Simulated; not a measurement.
# CsB, PBE with spin-orbit coupling: a self-consistent calculation at fixed positions

Program: an electronic-structure code (development build), plane waves with its own PAW datasets. The cell is a known structure type with other elements put in, at an estimated volume. It was generated, and needn't be a real material.

## Input

Lengths are in Å, energies in eV and positions fractional. Keys for the starting density, mixing and convergence are left out.

```yaml
crystal:
  lattice:
    - [0.0, 2.94342, 2.94342]
    - [2.94342, 0.0, 2.94342]
    - [2.94342, 2.94342, 0.0]
  atoms:
    - { symbol: Cs, position: [0.0, 0.0, 0.0] }
    - { symbol: B, position: [0.25, 0.25, 0.25] }
kpoints:
  mp_grid: { grid: [5, 5, 5], shift: [0.0, 0.0, 0.0] }
magnetization:
  noncollinear: true
  spin_orbit: true
scf:
  occupations: { method: fermi_dirac }
hamiltonian:
  pseudopotentials: { kind: paw_fr }
  xc: pbe
basis:
  ecutwfc: 420
```

## Result

- Free energy: -5824.8266 eV per cell, -2912.4133 eV per atom (its zero depends on the PAW datasets)
- Energy extrapolated to zero smearing: -5824.7823 eV per cell
- Valence electrons: 12
- k-points at the start of the run: 10
- Spin: spinor wavefunctions, with every site's spin moment under 0.01 μB

Electrons near each atom are the smooth valence density's integral over a sphere (radii in Å: Cs 1.40, B 1.15). The spheres may overlap, only waves up to 11 Å⁻¹ are summed, and the values aren't ionic charges.

| Atom | Electrons |
|---|---|
| Cs 1 | 6.82 |
| B 2 | 2.43 |

Long-wave Fourier components of the smooth valence density, as its integral over the cell times exp(-iG·r), in electrons:

| h k l | d, Å | Re | Im |
|---|---|---|---|
| 0 0 1 | 3.399 | 3.68 | -1.65 |
| 0 1 0 | 3.399 | 3.68 | -1.65 |
| 1 0 0 | 3.399 | 3.68 | -1.65 |
| 1 1 1 | 3.399 | 3.68 | 1.65 |
| 0 1 1 | 2.943 | 1.54 | 0.00 |
| 1 0 1 | 2.943 | 1.54 | 0.00 |
| 1 1 0 | 2.943 | 1.54 | 0.00 |
| 0 1 -1 | 2.081 | 1.30 | 0.00 |
| 1 0 -1 | 2.081 | 1.30 | 0.00 |
| 1 1 2 | 2.081 | 1.30 | 0.00 |
| 1 2 1 | 2.081 | 1.30 | 0.00 |
| 1 -1 0 | 2.081 | 1.30 | 0.00 |
| 2 1 1 | 2.081 | 1.30 | 0.00 |
| 0 1 2 | 1.775 | 0.10 | 0.24 |

This state isn't known to be the ground state.
